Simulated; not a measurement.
# Mn2O2, PBE +U: a self-consistent calculation at fixed positions

Program: an electronic-structure code (development build), plane waves with its own PAW datasets. The cell is a known structure type with other elements put in, at an estimated volume. It was generated, and needn't be a real material.

## Input

Lengths are in Å, energies in eV and positions fractional. Keys for the starting density, mixing and convergence are left out.

```yaml
crystal:
  lattice:
    - [4.40032693, 2.20016347, 2.20016347]
    - [2.20016347, 4.40032693, 2.20016347]
    - [2.20016347, 2.20016347, 4.40032693]
  atoms:
    - { symbol: Mn, position: [0.0, 0.0, 0.0], spin: 5.0 }
    - { symbol: Mn, position: [0.5, 0.5, 0.5], spin: -5.0 }
    - { symbol: O, position: [0.25, 0.25, 0.25] }
    - { symbol: O, position: [0.75, 0.75, 0.75] }
kpoints:
  mp_grid: { grid: [7, 7, 7], shift: [0.0, 0.0, 0.0] }
magnetization:
  spin_polarized: true
scf:
  occupations: { method: fermi_dirac }
hamiltonian:
  pseudopotentials: { kind: paw }
  xc: pbe
  hubbard:
    projectors: all-electron-ortho-atomic
    sites: [{ species: Mn, l: d, u_eff: 6.76 }]
basis:
  ecutwfc: 420
```

## Result

- Free energy: -8930.3537 eV per cell, -2232.5884 eV per atom (its zero depends on the PAW datasets)
- Energy extrapolated to zero smearing: -8930.3537 eV per cell
- Valence electrons: 42
- k-points at the start of the run: 44
- Spin: collinear
- Total spin moment of the cell: about 0.0 μB

Electrons near each atom are the smooth valence density's integral over a sphere (radii in Å: Mn 1.40, O 0.95). The spheres may overlap, only waves up to 11 Å⁻¹ are summed, and the values aren't ionic charges. The spin moments are the program's own, from other spheres that don't overlap.

| Atom | Electrons | Spin moment, μB |
|---|---|---|
| Mn 1 | 14.23 | 4.27 |
| Mn 2 | 14.23 | -4.27 |
| O 3 | 5.74 | 0.00 |
| O 4 | 5.74 | 0.00 |

Long-wave Fourier components of the smooth valence density, as its integral over the cell times exp(-iG·r), in electrons:

| h k l | d, Å | Re | Im |
|---|---|---|---|
| 2 2 2 | 2.541 | 10.6 | 0.00 |
| 1 0 1 | 2.541 | 10.6 | 0.00 |
| 0 1 1 | 2.541 | 10.6 | 0.00 |
| 1 1 0 | 2.541 | 10.6 | 0.00 |
| 1 1 2 | 2.200 | 23.5 | 0.00 |
| 1 2 1 | 2.200 | 23.5 | 0.00 |
| 2 1 1 | 2.200 | 23.5 | 0.00 |
| 3 2 3 | 1.556 | 15.1 | 0.00 |
| 3 3 2 | 1.556 | 15.1 | 0.00 |
| 2 3 3 | 1.556 | 15.1 | 0.00 |
| 0 1 -1 | 1.556 | 15.1 | 0.00 |
| 1 0 -1 | 1.556 | 15.1 | 0.00 |
| 1 -1 0 | 1.556 | 15.1 | 0.00 |
| 3 3 4 | 1.327 | 5.99 | 0.00 |

This state isn't known to be the ground state.
